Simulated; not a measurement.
# P, PBE: a self-consistent calculation at fixed positions

Program: an electronic-structure code (development build), plane waves with its own PAW datasets. The system is an isolated atom, molecule or cluster in a periodic box.

## Input

Lengths are in Å, energies in eV and positions fractional. Keys for the starting density, mixing and convergence are left out.

```yaml
crystal:
  lattice:
    - [9.1574, 0.0, 0.0]
    - [0.0, 10.075092, 0.0]
    - [0.0, 0.0, 10.18498]
  atoms:
    - { symbol: P, position: [0.80296, 0.995366, 0.220484] }
kpoints:
  mp_grid: { grid: [1, 1, 1], shift: [0.0, 0.0, 0.0] }
magnetization:
  spin_polarized: false
scf:
  occupations: { method: fermi_dirac, width: 0.063 }
  lower_state_search: "off"
hamiltonian:
  pseudopotentials: { kind: paw }
  xc: pbe
basis:
  ecutwfc: 420
```

## Result

- Free energy: -750.5865 eV per cell, -750.5865 eV per atom (its zero depends on the PAW datasets)
- Energy extrapolated to zero smearing: -750.4555 eV per cell
- Valence electrons: 5
- k-points at the start of the run: 1
- Spin: not polarised

Electrons near each atom are the smooth valence density's integral over a sphere (radii in Å: P 1.39). The spheres may overlap, only waves up to 11 Å⁻¹ are summed, and the values aren't ionic charges.

| Atom | Electrons |
|---|---|
| P 1 | 3.69 |

Long-wave Fourier components of the smooth valence density, as its integral over the cell times exp(-iG·r), in electrons:

| h k l | d, Å | Re | Im |
|---|---|---|---|
| 0 0 1 | 10.185 | 0.83 | -4.44 |
| 0 1 0 | 10.075 | 4.51 | 0.13 |
| 1 0 0 | 9.157 | 1.44 | 4.17 |
| 0 1 1 | 7.163 | 0.87 | -3.99 |
| 0 1 -1 | 7.163 | 0.64 | 4.03 |
| 1 0 1 | 6.810 | 3.95 | -0.59 |
| 1 0 -1 | 6.810 | -3.47 | 1.98 |
| 1 1 0 | 6.777 | 1.19 | 3.80 |
| 1 -1 0 | 6.777 | 1.41 | 3.73 |
| 1 1 1 | 5.642 | 3.59 | -0.43 |
| 1 1 -1 | 5.642 | -3.19 | 1.70 |
| 1 -1 1 | 5.642 | 3.56 | -0.63 |
| 1 -1 -1 | 5.642 | -3.09 | 1.88 |
| 0 0 2 | 5.093 | -3.13 | -1.22 |

This state isn't known to be the ground state.
